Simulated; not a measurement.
# O8Mn2W2, PBE +U: a self-consistent calculation at fixed positions

Program: an electronic-structure code (development build), plane waves with its own PAW datasets. The cell matches entry 8103833 of the Crystallography Open Database, at 0.970 times its volume per atom.

## Input

Lengths are in Å, energies in eV and positions fractional. Keys for the starting density, mixing and convergence are left out.

```yaml
crystal:
  lattice:
    - [4.77172155, 0.0, 0.0]
    - [0.0, 5.70230625, 0.0]
    - [0.07556546, 0.0, 4.91963502]
  atoms:
    - { symbol: O, position: [0.2528, 0.3776, 0.108] }
    - { symbol: O, position: [0.7472, 0.3776, 0.392] }
    - { symbol: O, position: [0.7472, 0.6224, 0.892] }
    - { symbol: O, position: [0.2528, 0.6224, 0.608] }
    - { symbol: O, position: [0.21, 0.0987, 0.5568] }
    - { symbol: O, position: [0.79, 0.0987, 0.9432] }
    - { symbol: O, position: [0.79, 0.9013, 0.4432] }
    - { symbol: O, position: [0.21, 0.9013, 0.0568] }
    - { symbol: Mn, position: [0.5, 0.6804, 0.25], spin: 4.5 }
    - { symbol: Mn, position: [0.5, 0.3196, 0.75], spin: -4.5 }
    - { symbol: W, position: [0.0, 0.1815, 0.25], spin: 1.0 }
    - { symbol: W, position: [0.0, 0.8185, 0.75], spin: -1.0 }
kpoints:
  mp_grid: { grid: [4, 3, 4], shift: [0.0, 0.0, 0.0] }
magnetization:
  spin_polarized: true
scf:
  occupations: { method: fermi_dirac }
hamiltonian:
  pseudopotentials: { kind: paw }
  xc: pbe
  hubbard:
    projectors: all-electron-ortho-atomic
    sites: [{ species: Mn, l: d, u_eff: 3.09 }]
basis:
  ecutwfc: 420
```

## Result

- Free energy: -33109.1189 eV per cell, -2759.0932 eV per atom (its zero depends on the PAW datasets)
- Energy extrapolated to zero smearing: -33109.1189 eV per cell
- Valence electrons: 106
- k-points at the start of the run: 20
- Spin: collinear
- Total spin moment of the cell: about 0.0 μB

Electrons near each atom are the smooth valence density's integral over a sphere (radii in Å: O 0.95, Mn 1.40, W 1.40). The spheres may overlap, only waves up to 11 Å⁻¹ are summed, and the values aren't ionic charges. The spin moments are the program's own, from other spheres that don't overlap.

| Atom | Electrons | Spin moment, μB |
|---|---|---|
| O 1 | 5.82 | 0.00 |
| O 2 | 5.82 | 0.00 |
| O 3 | 5.82 | 0.00 |
| O 4 | 5.82 | 0.00 |
| O 5 | 5.83 | -0.01 |
| O 6 | 5.83 | -0.01 |
| O 7 | 5.83 | 0.01 |
| O 8 | 5.83 | 0.01 |
| Mn 9 | 14.18 | 4.13 |
| Mn 10 | 14.18 | -4.13 |
| W 11 | 13.85 | -0.01 |
| W 12 | 13.85 | 0.01 |

Long-wave Fourier components of the smooth valence density, as its integral over the cell times exp(-iG·r), in electrons:

| h k l | d, Å | Re | Im |
|---|---|---|---|
| 0 1 0 | 5.702 | 0.33 | 0.00 |
| 1 0 0 | 4.771 | 0.44 | 0.00 |
| 0 1 1 | 3.725 | 0.26 | 0.00 |
| 0 1 -1 | 3.725 | -0.26 | 0.00 |
| 1 1 0 | 3.659 | 21.0 | 0.00 |
| 1 -1 0 | 3.659 | 21.0 | 0.00 |
| 1 1 1 | 2.953 | -30.4 | 0.00 |
| 1 -1 1 | 2.953 | 30.4 | 0.00 |
| 1 1 -1 | 2.920 | 29.7 | 0.00 |
| 1 -1 -1 | 2.920 | -29.7 | 0.00 |
| 0 2 0 | 2.851 | -15.5 | 0.00 |
| 0 2 1 | 2.467 | -7.66 | 0.00 |
| 0 2 -1 | 2.467 | 7.66 | 0.00 |
| 0 0 2 | 2.460 | -14.3 | 0.00 |

This state isn't known to be the ground state.
